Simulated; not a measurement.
# Ti2Cl4, r2SCAN +U with spin-orbit coupling: a self-consistent calculation at fixed positions

Program: an electronic-structure code (development build), plane waves with its own PAW datasets. The cell is a known structure type with other elements put in, at an estimated volume. It was generated, and needn't be a real material.

## Input

Lengths are in Å, energies in eV and positions fractional. Keys for the starting density, mixing and convergence are left out.

```yaml
crystal:
  lattice:
    - [1.045089, -1.599467, -3.099519]
    - [-0.014652, 1.910574, -3.099519]
    - [10.595382, 3.198934, 6.199038]
  atoms:
    - { symbol: Ti, position: [0.0, 0.0, 0.0], spin: 1, spin_axis: [0.83523, 0.25217, 0.48867] }
    - { symbol: Ti, position: [0.0, 0.0, 0.5], spin: -1, spin_axis: [0.83523, 0.25217, 0.48867] }
    - { symbol: Cl, position: [0.25, 0.25, 0.375] }
    - { symbol: Cl, position: [0.25, 0.25, 0.875] }
    - { symbol: Cl, position: [0.75, 0.75, 0.125] }
    - { symbol: Cl, position: [0.75, 0.75, 0.625] }
kpoints:
  mp_grid: { grid: [6, 6, 2], shift: [0.0, 0.0, 0.0] }
magnetization:
  noncollinear: true
  spin_orbit: true
scf:
  occupations: { method: fermi_dirac }
hamiltonian:
  pseudopotentials: { kind: paw_fr }
  xc: r2scan
  hubbard:
    projectors: all-electron-ortho-atomic
    sites: [{ species: Ti, l: d, u_eff: 5.44 }]
basis:
  ecutwfc: 500
```

## Result

- Free energy: -9347.1275 eV per cell, -1557.8546 eV per atom (its zero depends on the PAW datasets)
- Energy extrapolated to zero smearing: -9347.1275 eV per cell
- Valence electrons: 52
- k-points at the start of the run: 26
- Spin: spinor wavefunctions
- Total spin moment of the cell: about (0.0, 0.0, 0.0) μB

Electrons near each atom are the smooth valence density's integral over a sphere (radii in Å: Ti 1.40, Cl 1.28). The spheres may overlap, only waves up to 11 Å⁻¹ are summed, and the values aren't ionic charges. The spin moments are the program's own, under a smooth weight round each atom that overlaps its neighbours', so an atom can show some of a neighbour's spin and they needn't add up to the total.

| Atom | Electrons | Spin moment (x, y, z), μB |
|---|---|---|
| Ti 1 | 10.63 | 1.28, 0.39, 0.75 |
| Ti 2 | 10.63 | -1.28, -0.39, -0.75 |
| Cl 3 | 6.31 | -0.03, -0.01, -0.02 |
| Cl 4 | 6.31 | 0.03, 0.01, 0.02 |
| Cl 5 | 6.31 | 0.03, 0.01, 0.02 |
| Cl 6 | 6.31 | -0.03, -0.01, -0.02 |

Eigenvalues of the Hubbard occupation matrices (spin and orbital together):

- Ti 1 3d: 0.02 0.03 0.03 0.03 0.10 0.10 0.11 0.11 0.99 0.99
- Ti 2 3d: 0.02 0.03 0.03 0.03 0.10 0.10 0.11 0.11 0.99 0.99

Long-wave Fourier components of the smooth valence density, as its integral over the cell times exp(-iG·r), in electrons:

| h k l | d, Å | Re | Im |
|---|---|---|---|
| 0 0 2 | 5.983 | 20.3 | 0.00 |
| 1 0 0 | 3.119 | 14.8 | 0.00 |
| 0 1 0 | 3.119 | 14.8 | 0.00 |
| 1 1 -2 | 3.099 | 14.8 | 0.00 |
| 0 0 4 | 2.991 | 0.66 | 0.00 |
| 0 1 -2 | 2.988 | 0.46 | 0.00 |
| 1 0 -2 | 2.988 | 0.46 | 0.00 |
| 1 1 0 | 2.967 | 0.54 | 0.00 |
| 1 0 2 | 2.587 | 24.0 | 0.00 |
| 0 1 2 | 2.587 | 24.0 | 0.00 |
| 1 1 -4 | 2.578 | 23.9 | 0.00 |
| 0 1 -4 | 2.376 | 11.9 | 0.00 |
| 1 0 -4 | 2.376 | 11.9 | 0.00 |
| 1 1 2 | 2.364 | 11.8 | 0.00 |

This state isn't known to be the ground state.
